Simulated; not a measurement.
# VAl3O12La4, PBEsol +U: a self-consistent calculation at fixed positions

Program: an electronic-structure code (development build), plane waves with its own PAW datasets. The cell is a crystal's, with a point defect. It was generated, and needn't be a real material.

## Input

Lengths are in Å, energies in eV and positions fractional. Keys for the starting density, mixing and convergence are left out.

```yaml
crystal:
  lattice:
    - [3.82048667, 3.82048667, 0.0]
    - [-3.82048667, 3.82048667, 0.0]
    - [0.0, 0.0, 7.64097334]
  atoms:
    - { symbol: V, position: [0.0, 0.0, 0.0], spin: 3.0 }
    - { symbol: Al, position: [0.0, 0.0, 0.5] }
    - { symbol: Al, position: [0.5, 0.5, 0.0] }
    - { symbol: Al, position: [0.5, 0.5, 0.5] }
    - { symbol: O, position: [0.252044151, 0.747955849, 0.0] }
    - { symbol: O, position: [0.25, 0.75, 0.5] }
    - { symbol: O, position: [0.747955849, 0.252044151, 0.0] }
    - { symbol: O, position: [0.75, 0.25, 0.5] }
    - { symbol: O, position: [0.252044151, 0.252044151, 0.0] }
    - { symbol: O, position: [0.25, 0.25, 0.5] }
    - { symbol: O, position: [0.747955849, 0.747955849, 0.0] }
    - { symbol: O, position: [0.75, 0.75, 0.5] }
    - { symbol: O, position: [0.0, 0.0, 0.252044151] }
    - { symbol: O, position: [0.0, 0.0, 0.747955849] }
    - { symbol: O, position: [0.5, 0.5, 0.25] }
    - { symbol: O, position: [0.5, 0.5, 0.75] }
    - { symbol: La, position: [0.5, 0.0, 0.25] }
    - { symbol: La, position: [0.5, 0.0, 0.75] }
    - { symbol: La, position: [0.0, 0.5, 0.25] }
    - { symbol: La, position: [0.0, 0.5, 0.75] }
kpoints:
  mp_grid: { grid: [4, 4, 3], shift: [0.5, 0.5, 0.0] }
magnetization:
  spin_polarized: true
scf:
  occupations: { method: fermi_dirac }
hamiltonian:
  pseudopotentials: { kind: paw }
  xc: pbesol
  hubbard:
    projectors: all-electron-ortho-atomic
    sites: [{ species: V, l: d, u_eff: 6.6 }]
basis:
  ecutwfc: 420
total_charge: -1
```

## Result

- Free energy: -35849.8883 eV per cell, -1792.4944 eV per atom (its zero depends on the PAW datasets)
- Energy extrapolated to zero smearing: -35849.8848 eV per cell
- Valence electrons: 139
- k-points at the start of the run: 6
- Spin: collinear
- Total spin moment of the cell: about 3.0 μB

Electrons near each atom are the smooth valence density's integral over a sphere (radii in Å: V 1.40, Al 1.40, O 0.95, La 1.40). The spheres may overlap, only waves up to 11 Å⁻¹ are summed, and the values aren't ionic charges. The spin moments are the program's own, from other spheres that don't overlap.

| Atom | Electrons | Spin moment, μB |
|---|---|---|
| V 1 | 13.83 | 1.96 |
| Al 2 | 4.00 | 0.00 |
| Al 3 | 4.08 | 0.00 |
| Al 4 | 3.93 | 0.00 |
| O 5 | 5.79 | 0.00 |
| O 6 | 5.78 | 0.00 |
| O 7 | 5.79 | 0.00 |
| O 8 | 5.78 | 0.00 |
| O 9 | 5.79 | 0.00 |
| O 10 | 5.78 | 0.00 |
| O 11 | 5.79 | 0.00 |
| O 12 | 5.78 | 0.00 |
| O 13 | 5.79 | 0.00 |
| O 14 | 5.79 | 0.00 |
| O 15 | 5.78 | 0.00 |
| O 16 | 5.78 | 0.00 |
| La 17 | 8.20 | 0.03 |
| La 18 | 8.20 | 0.03 |
| La 19 | 8.20 | 0.03 |
| La 20 | 8.20 | 0.03 |

Eigenvalues of the Hubbard occupation matrices (spin up; spin down):

- V 1 3d: 0.18 0.19 0.94 0.94 0.94; 0.06 0.06 0.06 0.16 0.16

Long-wave Fourier components of the smooth valence density, as its integral over the cell times exp(-iG·r), in electrons:

| h k l | d, Å | Re | Im |
|---|---|---|---|
| 0 0 1 | 7.641 | 9.64 | 0.00 |
| 0 1 0 | 5.403 | 9.10 | 0.00 |
| 1 0 0 | 5.403 | 9.10 | 0.00 |
| 0 1 1 | 4.412 | 8.59 | 0.00 |
| 0 1 -1 | 4.412 | 8.59 | 0.00 |
| 1 0 1 | 4.412 | 8.59 | 0.00 |
| 1 0 -1 | 4.412 | 8.59 | 0.00 |
| 1 -1 0 | 3.821 | 10.6 | 0.00 |
| 0 0 2 | 3.821 | 10.6 | 0.00 |
| 1 1 0 | 3.821 | 10.6 | 0.00 |
| 1 -1 1 | 3.417 | 8.28 | 0.00 |
| 1 -1 -1 | 3.417 | 8.28 | 0.00 |
| 1 1 1 | 3.417 | 8.28 | 0.00 |
| 1 1 -1 | 3.417 | 8.28 | 0.00 |

This state isn't known to be the ground state.
